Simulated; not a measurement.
# YCo5, r2SCAN: a self-consistent calculation at fixed positions

Program: an electronic-structure code (development build), plane waves with its own PAW datasets. The cell is a known structure type with other elements put in, then strained and with its atoms displaced. It was generated, and needn't be a real material.

## Input

Lengths are in Å, energies in eV and positions fractional. Keys for the starting density, mixing and convergence are left out.

```yaml
crystal:
  lattice:
    - [4.92057, 0.011107, 0.029075]
    - [-2.450666, 4.331551, -0.012422]
    - [0.023155, 0.001945, 3.894057]
  atoms:
    - { symbol: "Y", position: [0.013373, 0.003394, 0.005772] }
    - { symbol: Co, position: [0.32591, 0.667261, 0.972063] }
    - { symbol: Co, position: [0.682801, 0.344033, 0.041397] }
    - { symbol: Co, position: [0.486069, 0.983594, 0.49814] }
    - { symbol: Co, position: [0.505411, 0.490577, 0.495553] }
    - { symbol: Co, position: [0.982914, 0.514928, 0.48308] }
kpoints:
  mp_grid: { grid: [4, 4, 5], shift: [0.0, 0.0, 0.0] }
magnetization:
  spin_polarized: false
scf:
  occupations: { method: fermi_dirac, width: 0.1254 }
  lower_state_search: "off"
hamiltonian:
  pseudopotentials: { kind: paw }
  xc: r2scan
basis:
  ecutwfc: 500
```

## Result

- Free energy: -29515.5643 eV per cell, -4919.2607 eV per atom (its zero depends on the PAW datasets)
- Energy extrapolated to zero smearing: -29515.2389 eV per cell
- Valence electrons: 96
- k-points at the start of the run: 42
- Spin: not polarised

Electrons near each atom are the smooth valence density's integral over a sphere (radii in Å: Y 1.40, Co 1.39). The spheres may overlap, only waves up to 11 Å⁻¹ are summed, and the values aren't ionic charges.

| Atom | Electrons |
|---|---|
| Y 1 | 8.90 |
| Co 2 | 16.93 |
| Co 3 | 17.06 |
| Co 4 | 16.93 |
| Co 5 | 17.00 |
| Co 6 | 17.08 |

Long-wave Fourier components of the smooth valence density, as its integral over the cell times exp(-iG·r), in electrons:

| h k l | d, Å | Re | Im |
|---|---|---|---|
| 0 1 0 | 4.337 | -22.6 | 2.40 |
| 1 0 0 | 4.288 | -19.9 | 0.50 |
| 1 -1 0 | 4.271 | -22.6 | -4.63 |
| 0 0 1 | 3.894 | -7.88 | -3.48 |
| 0 1 1 | 2.899 | 0.15 | 0.88 |
| 1 0 1 | 2.898 | 12.0 | -1.69 |
| 0 1 -1 | 2.896 | 9.02 | -3.19 |
| 1 -1 1 | 2.892 | -0.69 | 4.63 |
| 1 0 -1 | 2.867 | 1.94 | -0.32 |
| 1 -1 -1 | 2.864 | 8.92 | 1.77 |
| 1 1 0 | 2.498 | 15.3 | -3.90 |
| 1 -2 0 | 2.488 | 15.0 | 7.18 |
| 2 -1 0 | 2.460 | 15.5 | -2.17 |
| 0 2 0 | 2.168 | 24.3 | 1.93 |

This state isn't known to be the ground state.
